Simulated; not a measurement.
# Be2O2, a composed functional: a self-consistent calculation at fixed positions

Program: an electronic-structure code (development build), plane waves with its own PAW datasets. The cell is strained, with displaced atoms. It was generated, and needn't be a real material.

## Input

Lengths are in Å, energies in eV and positions fractional. Keys for the starting density, mixing and convergence are left out.

```yaml
crystal:
  lattice:
    - [2.766153, -0.00233, -0.001945]
    - [-1.385095, 2.39355, 0.002975]
    - [-0.003157, 0.003754, 4.486377]
  atoms:
    - { symbol: Be, position: [0.353305, 0.677897, 0.012948] }
    - { symbol: Be, position: [0.683492, 0.357271, 0.499139] }
    - { symbol: O, position: [0.330759, 0.660086, 0.374428] }
    - { symbol: O, position: [0.656601, 0.328004, 0.879054] }
kpoints:
  mp_grid: { grid: [7, 7, 4], shift: [0.0, 0.0, 0.5] }
magnetization:
  spin_polarized: false
scf:
  occupations: { method: fermi_dirac }
  lower_state_search: "off"
hamiltonian:
  pseudopotentials: { kind: paw }
  xc: { exchange: { rpw86: 0.26, rpbe: 0.74 }, correlation: lda }
basis:
  ecutwfc: 420
```

## Result

- Free energy: -1356.7518 eV per cell, -339.1879 eV per atom (its zero depends on the PAW datasets)
- Energy extrapolated to zero smearing: -1356.7518 eV per cell
- Valence electrons: 16
- k-points at the start of the run: 98
- Spin: not polarised

Electrons near each atom are the smooth valence density's integral over a sphere (radii in Å: Be 1.31, O 0.95). The spheres may overlap, only waves up to 11 Å⁻¹ are summed, and the values aren't ionic charges.

| Atom | Electrons |
|---|---|
| Be 1 | 3.99 |
| Be 2 | 3.83 |
| O 3 | 5.96 |
| O 4 | 5.92 |

Long-wave Fourier components of the smooth valence density, as the integral over the cell of the density times exp(-iG·r), in electrons:

| h k l | d, Å | Re | Im |
|---|---|---|---|
| 0 0 1 | 4.486 | 0.13 | -0.19 |
| 1 -1 0 | 2.397 | -3.93 | 0.01 |
| 1 0 0 | 2.393 | -4.30 | -0.15 |
| 0 1 0 | 2.392 | -4.18 | -0.11 |
| 0 0 2 | 2.243 | 0.54 | 7.21 |
| 1 -1 -1 | 2.116 | -4.18 | -4.03 |
| 0 1 1 | 2.112 | 4.23 | -3.69 |
| 1 -1 1 | 2.112 | 4.13 | -3.91 |
| 1 0 -1 | 2.112 | 3.79 | 3.96 |
| 1 0 1 | 2.111 | -4.26 | 3.73 |
| 0 1 -1 | 2.110 | -3.91 | -4.10 |
| 1 -1 -2 | 1.639 | -0.04 | 1.96 |
| 0 1 2 | 1.638 | 0.01 | -2.33 |
| 1 0 -2 | 1.637 | -0.16 | 2.39 |

This state isn't known to be the ground state.
